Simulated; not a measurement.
# SeTh, r2SCAN: a self-consistent calculation at fixed positions

Program: an electronic-structure code (development build), plane waves with its own PAW datasets. The cell is a known structure type with other elements put in, then strained and with its atoms displaced. It was generated, and needn't be a real material.

## Input

Lengths are in Å, energies in eV and positions fractional. Keys for the starting density, mixing and convergence are left out.

```yaml
crystal:
  lattice:
    - [-0.006468, 2.990061, 2.984594]
    - [2.98482, 0.001317, 2.976809]
    - [2.989764, 2.98722, -0.003627]
  atoms:
    - { symbol: Se, position: [0.01448, 0.956852, 0.023357] }
    - { symbol: Th, position: [0.460267, 0.513251, 0.500073] }
kpoints:
  mp_grid: { grid: [5, 5, 5], shift: [0.0, 0.0, 0.0] }
magnetization:
  spin_polarized: false
scf:
  occupations: { method: gaussian, width: 0.2248 }
  lower_state_search: "off"
hamiltonian:
  pseudopotentials: { kind: paw }
  xc: r2scan
basis:
  ecutwfc: 500
```

## Result

- Free energy: -18725.8764 eV per cell, -9362.9382 eV per atom (its zero depends on the PAW datasets)
- Energy extrapolated to zero smearing: -18725.8499 eV per cell
- Valence electrons: 28
- k-points at the start of the run: 63
- Spin: not polarised

Electrons near each atom are the smooth valence density's integral over a sphere (radii in Å: Se 1.40, Th 1.40). The spheres may overlap, only waves up to 11 Å⁻¹ are summed, and the values aren't ionic charges.

| Atom | Electrons |
|---|---|
| Se 1 | 15.39 |
| Th 2 | 8.58 |

Long-wave Fourier components of the smooth valence density, as the integral over the cell of the density times exp(-iG·r), in electrons:

| h k l | d, Å | Re | Im |
|---|---|---|---|
| 1 0 0 | 3.456 | 7.07 | -2.33 |
| 0 0 1 | 3.451 | 6.84 | -1.75 |
| 1 1 1 | 3.446 | 7.04 | -0.42 |
| 0 1 0 | 3.444 | 6.55 | 3.62 |
| 0 1 1 | 2.990 | 14.5 | 1.03 |
| 1 0 1 | 2.988 | 14.2 | -1.62 |
| 1 1 0 | 2.982 | 14.3 | 2.56 |
| 1 0 -1 | 2.116 | 9.57 | 0.80 |
| 1 -1 0 | 2.114 | 8.99 | -2.49 |
| 1 1 2 | 2.113 | 9.51 | -0.72 |
| 2 1 1 | 2.112 | 9.45 | 0.06 |
| 0 1 -1 | 2.109 | 8.84 | 3.24 |
| 1 2 1 | 2.108 | 9.19 | 2.58 |
| 1 -1 -1 | 1.805 | 6.27 | -1.68 |

This state isn't known to be the ground state.
